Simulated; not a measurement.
# Tl4Pt2, a composed functional: a self-consistent calculation at fixed positions

Program: an electronic-structure code (development build), plane waves with its own PAW datasets. The cell is a crystal's, with a point defect. It was generated, and needn't be a real material.

## Input

Lengths are in Å, energies in eV and positions fractional. Keys for the starting density, mixing and convergence are left out.

```yaml
crystal:
  lattice:
    - [-0.006155, -0.014393, 5.64269]
    - [3.451366, -3.43273, 2.826395]
    - [3.495844, 3.471053, -2.83394]
  atoms:
    - { symbol: Tl, position: [0.207247, 0.02973, 0.020198] }
    - { symbol: Pt, position: [0.773092, 0.02897, 0.031058] }
    - { symbol: Tl, position: [0.656376, 0.478678, 0.796628] }
    - { symbol: Tl, position: [0.13982, 0.165904, 0.475626] }
    - { symbol: Tl, position: [0.383516, 0.52785, 0.209127] }
    - { symbol: Pt, position: [0.820808, 0.821129, 0.498476] }
kpoints:
  mp_grid: { grid: [4, 4, 4], shift: [0.5, 0.0, 0.5] }
magnetization:
  spin_polarized: false
scf:
  occupations: { method: fermi_dirac }
  lower_state_search: "off"
hamiltonian:
  pseudopotentials: { kind: paw }
  xc: { exchange: rpw86, correlation: pbe }
basis:
  ecutwfc: 420
```

## Result

- Free energy: -71305.9938 eV per cell, -11884.3323 eV per atom (its zero depends on the PAW datasets)
- Energy extrapolated to zero smearing: -71305.9516 eV per cell
- Valence electrons: 88
- k-points at the start of the run: 32
- Spin: not polarised

Electrons near each atom are the smooth valence density's integral over a sphere (radii in Å: Tl 1.40, Pt 1.40). The spheres may overlap, only waves up to 11 Å⁻¹ are summed, and the values aren't ionic charges.

| Atom | Electrons |
|---|---|
| Tl 1 | 11.62 |
| Pt 2 | 17.08 |
| Tl 3 | 11.37 |
| Tl 4 | 11.42 |
| Tl 5 | 11.37 |
| Pt 6 | 16.74 |

Long-wave Fourier components of the smooth valence density, as its integral over the cell times exp(-iG·r), in electrons:

| h k l | d, Å | Re | Im |
|---|---|---|---|
| 0 0 1 | 4.919 | 5.10 | -5.88 |
| 0 1 0 | 4.865 | 16.0 | 0.64 |
| 1 0 -1 | 4.384 | 2.14 | -0.29 |
| 1 1 -1 | 4.376 | 9.35 | 2.96 |
| 1 1 0 | 4.375 | 7.34 | 4.11 |
| 1 0 0 | 4.354 | 4.38 | 11.9 |
| 0 1 1 | 3.473 | 6.87 | -11.9 |
| 0 1 -1 | 3.445 | 5.24 | -3.93 |
| 2 1 -1 | 2.821 | 12.7 | 0.34 |
| 1 0 -2 | 2.732 | 19.2 | 6.31 |
| 1 1 -2 | 2.723 | -20.5 | 8.30 |
| 1 1 1 | 2.723 | 22.3 | -0.89 |
| 1 0 1 | 2.710 | -15.5 | -0.08 |
| 1 2 0 | 2.709 | -21.6 | 0.82 |

This state isn't known to be the ground state.
